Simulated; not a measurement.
# Sr7TbCu4O8Cl8, RPBE: a self-consistent calculation at fixed positions

Program: an electronic-structure code (development build), plane waves with its own PAW datasets. The cell is a crystal's, with a point defect. It was generated, and needn't be a real material. It carries a charge of -2 e.

## Input

Lengths are in Å, energies in eV and positions fractional. Keys for the starting density, mixing and convergence are left out.

```yaml
crystal:
  lattice:
    - [-0.007929, 8.006485, 0.021003]
    - [7.988974, -0.007929, 0.022835]
    - [1.976796, -2.024234, -7.826191]
  atoms:
    - { symbol: Sr, position: [0.306696, 0.19742, 0.218416] }
    - { symbol: Sr, position: [0.305218, 0.699576, 0.207883] }
    - { symbol: Sr, position: [0.807932, 0.196924, 0.213117] }
    - { symbol: Sr, position: [0.800755, 0.693165, 0.213762] }
    - { symbol: Sr, position: [0.195717, 0.307197, 0.785194] }
    - { symbol: Sr, position: [0.194587, 0.801833, 0.786336] }
    - { symbol: Tb, position: [0.697465, 0.306778, 0.785504], spin: 6.0 }
    - { symbol: Sr, position: [0.699733, 0.800613, 0.782741] }
    - { symbol: Cu, position: [0.001023, 0.996097, 0.998397], spin: 1.0 }
    - { symbol: Cu, position: [0.001481, 0.49742, 0.00225], spin: 1.0 }
    - { symbol: Cu, position: [0.505846, 0.998427, 0.001543], spin: 1.0 }
    - { symbol: Cu, position: [0.498359, 0.504877, 0.997259], spin: 1.0 }
    - { symbol: O, position: [0.252221, 0.997959, 0.000807] }
    - { symbol: O, position: [0.250607, 0.500327, 0.001597] }
    - { symbol: O, position: [0.746404, 0.999101, 0.996973] }
    - { symbol: O, position: [0.745936, 0.500174, 0.998471] }
    - { symbol: O, position: [0.998488, 0.249956, 0.999907] }
    - { symbol: O, position: [0.001364, 0.750558, 0.998141] }
    - { symbol: O, position: [0.498283, 0.248633, 0.0] }
    - { symbol: O, position: [0.499012, 0.748545, 0.000263] }
    - { symbol: Cl, position: [0.912648, 0.096682, 0.631832] }
    - { symbol: Cl, position: [0.912252, 0.594974, 0.638626] }
    - { symbol: Cl, position: [0.409373, 0.092818, 0.632445] }
    - { symbol: Cl, position: [0.406929, 0.591329, 0.63576] }
    - { symbol: Cl, position: [0.590297, 0.403462, 0.372538] }
    - { symbol: Cl, position: [0.592285, 0.910897, 0.367938] }
    - { symbol: Cl, position: [0.09343, 0.407985, 0.365911] }
    - { symbol: Cl, position: [0.095749, 0.910854, 0.365975] }
kpoints:
  mp_grid: { grid: [3, 3, 3], shift: [0.0, 0.0, 0.5] }
magnetization:
  spin_polarized: true
scf:
  occupations: { method: fermi_dirac, width: 0.0355 }
hamiltonian:
  pseudopotentials: { kind: paw }
  xc: rpbe
total_charge: -2
basis:
  ecutwfc: 420
```

## Result

- Free energy: -74569.3853 eV per cell, -2663.1923 eV per atom (its zero depends on the PAW datasets)
- Energy extrapolated to zero smearing: -74569.3651 eV per cell
- Valence electrons: 271
- k-points at the start of the run: 14
- Spin: collinear

Electrons near each atom are the smooth valence density's integral over a sphere (radii in Å: Sr 1.40, Tb 1.40, Cu 1.40, O 0.95, Cl 1.28). The spheres may overlap, only waves up to 11 Å⁻¹ are summed, and the values aren't ionic charges. The spin moments are the program's own, from other spheres that don't overlap.

| Atom | Electrons | Spin moment, μB |
|---|---|---|
| Sr 1 | 8.08 | 0.00 |
| Sr 2 | 8.12 | 0.00 |
| Sr 3 | 8.09 | 0.00 |
| Sr 4 | 8.08 | 0.00 |
| Sr 5 | 8.08 | 0.00 |
| Sr 6 | 8.10 | 0.00 |
| Tb 7 | 16.76 | 5.31 |
| Sr 8 | 8.09 | 0.00 |
| Cu 9 | 19.01 | -0.03 |
| Cu 10 | 19.03 | -0.03 |
| Cu 11 | 19.09 | -0.04 |
| Cu 12 | 19.10 | -0.03 |
| O 13 | 5.68 | -0.01 |
| O 14 | 5.70 | -0.01 |
| O 15 | 5.69 | -0.01 |
| O 16 | 5.69 | -0.01 |
| O 17 | 5.69 | -0.01 |
| O 18 | 5.70 | -0.01 |
| O 19 | 5.68 | -0.01 |
| O 20 | 5.70 | -0.01 |
| Cl 21 | 6.30 | 0.00 |
| Cl 22 | 6.31 | 0.00 |
| Cl 23 | 6.30 | 0.00 |
| Cl 24 | 6.30 | 0.00 |
| Cl 25 | 6.30 | 0.00 |
| Cl 26 | 6.30 | 0.00 |
| Cl 27 | 6.31 | 0.00 |
| Cl 28 | 6.30 | 0.00 |

Long-wave Fourier components of the smooth valence density, as the integral over the cell of the density times exp(-iG·r), in electrons:

| h k l | d, Å | Re | Im |
|---|---|---|---|
| 0 0 1 | 7.827 | 103 | 9.01 |
| 0 1 0 | 7.751 | -3.48 | -7.35 |
| 1 0 0 | 7.747 | -2.95 | 7.87 |
| 1 0 -1 | 6.368 | 7.60 | 4.18 |
| 0 1 1 | 6.326 | 5.89 | -3.65 |
| 1 1 0 | 5.649 | 8.45 | -0.12 |
| 1 -1 0 | 5.324 | -6.65 | -4.02 |
| 1 -1 -1 | 5.323 | -7.32 | 5.67 |
| 0 1 -1 | 4.942 | -7.98 | 3.80 |
| 1 0 1 | 4.920 | -8.56 | -0.36 |
| 1 1 -1 | 4.598 | 2.74 | -8.76 |
| 1 1 1 | 4.564 | 1.90 | 8.78 |
| 0 0 2 | 3.913 | 51.7 | 3.30 |
| 1 0 -2 | 3.913 | 4.80 | -5.21 |

This state isn't known to be the ground state. An open f shell has many self-consistent states, and a run often ends in a higher one.
